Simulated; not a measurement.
# B2Fe2O6, LDA: a self-consistent calculation at fixed positions

Program: an electronic-structure code (development build), plane waves with its own PAW datasets. The cell is strained, with displaced atoms. It was generated, and needn't be a real material.

## Input

Lengths are in Å, energies in eV and positions fractional. Keys for the starting density, mixing and convergence are left out.

```yaml
crystal:
  lattice:
    - [2.29654, 3.99889, 0.025753]
    - [-2.447842, 4.086244, 0.03832]
    - [0.03731, -2.656413, 4.781253]
  atoms:
    - { symbol: B, position: [0.234157, 0.247322, 0.742187] }
    - { symbol: B, position: [0.720188, 0.758161, 0.224771] }
    - { symbol: Fe, position: [0.973201, 0.005979, 0.998793] }
    - { symbol: Fe, position: [0.476923, 0.509978, 0.476514] }
    - { symbol: O, position: [0.534842, 0.949196, 0.725872] }
    - { symbol: O, position: [0.245043, 0.5739, 0.757828] }
    - { symbol: O, position: [0.934769, 0.238879, 0.739758] }
    - { symbol: O, position: [0.433143, 0.0342, 0.232911] }
    - { symbol: O, position: [0.742788, 0.449891, 0.239967] }
    - { symbol: O, position: [0.056742, 0.719345, 0.245645] }
kpoints:
  mp_grid: { grid: [5, 5, 4], shift: [0.0, 0.0, 0.0] }
magnetization:
  spin_polarized: false
scf:
  occupations: { method: gaussian, width: 0.1001 }
  lower_state_search: "off"
hamiltonian:
  pseudopotentials: { kind: paw }
  xc: lda
basis:
  ecutwfc: 420
```

## Result

- Free energy: -12471.2731 eV per cell, -1247.1273 eV per atom (its zero depends on the PAW datasets)
- Energy extrapolated to zero smearing: -12471.2390 eV per cell
- Valence electrons: 74
- k-points at the start of the run: 51
- Spin: not polarised

Electrons near each atom are the smooth valence density's integral over a sphere (radii in Å: B 1.15, Fe 1.40, O 0.95). The spheres may overlap, only waves up to 11 Å⁻¹ are summed, and the values aren't ionic charges.

| Atom | Electrons |
|---|---|
| B 1 | 4.44 |
| B 2 | 4.93 |
| Fe 3 | 15.93 |
| Fe 4 | 16.00 |
| O 5 | 5.75 |
| O 6 | 5.65 |
| O 7 | 5.76 |
| O 8 | 5.82 |
| O 9 | 5.74 |
| O 10 | 5.77 |

Long-wave Fourier components of the smooth valence density, as its integral over the cell times exp(-iG·r), in electrons:

| h k l | d, Å | Re | Im |
|---|---|---|---|
| 0 0 1 | 4.802 | 0.52 | -1.89 |
| 0 1 0 | 4.008 | -0.05 | 1.47 |
| 1 0 0 | 3.880 | -0.43 | -0.44 |
| 1 1 -1 | 3.874 | 0.47 | 0.89 |
| 0 1 -1 | 3.582 | 17.2 | -4.05 |
| 1 1 0 | 3.548 | 18.7 | 1.10 |
| 1 0 -1 | 3.508 | 18.4 | 1.30 |
| 0 1 1 | 2.739 | 25.6 | 2.00 |
| 1 0 1 | 2.689 | 25.0 | 4.98 |
| 1 1 -2 | 2.667 | 26.1 | -2.01 |
| 0 0 2 | 2.401 | -4.25 | 0.01 |
| 1 2 -1 | 2.380 | 12.2 | -0.29 |
| 1 -1 0 | 2.371 | 8.36 | 3.92 |
| 1 1 1 | 2.364 | 0.07 | 0.64 |

This state isn't known to be the ground state.
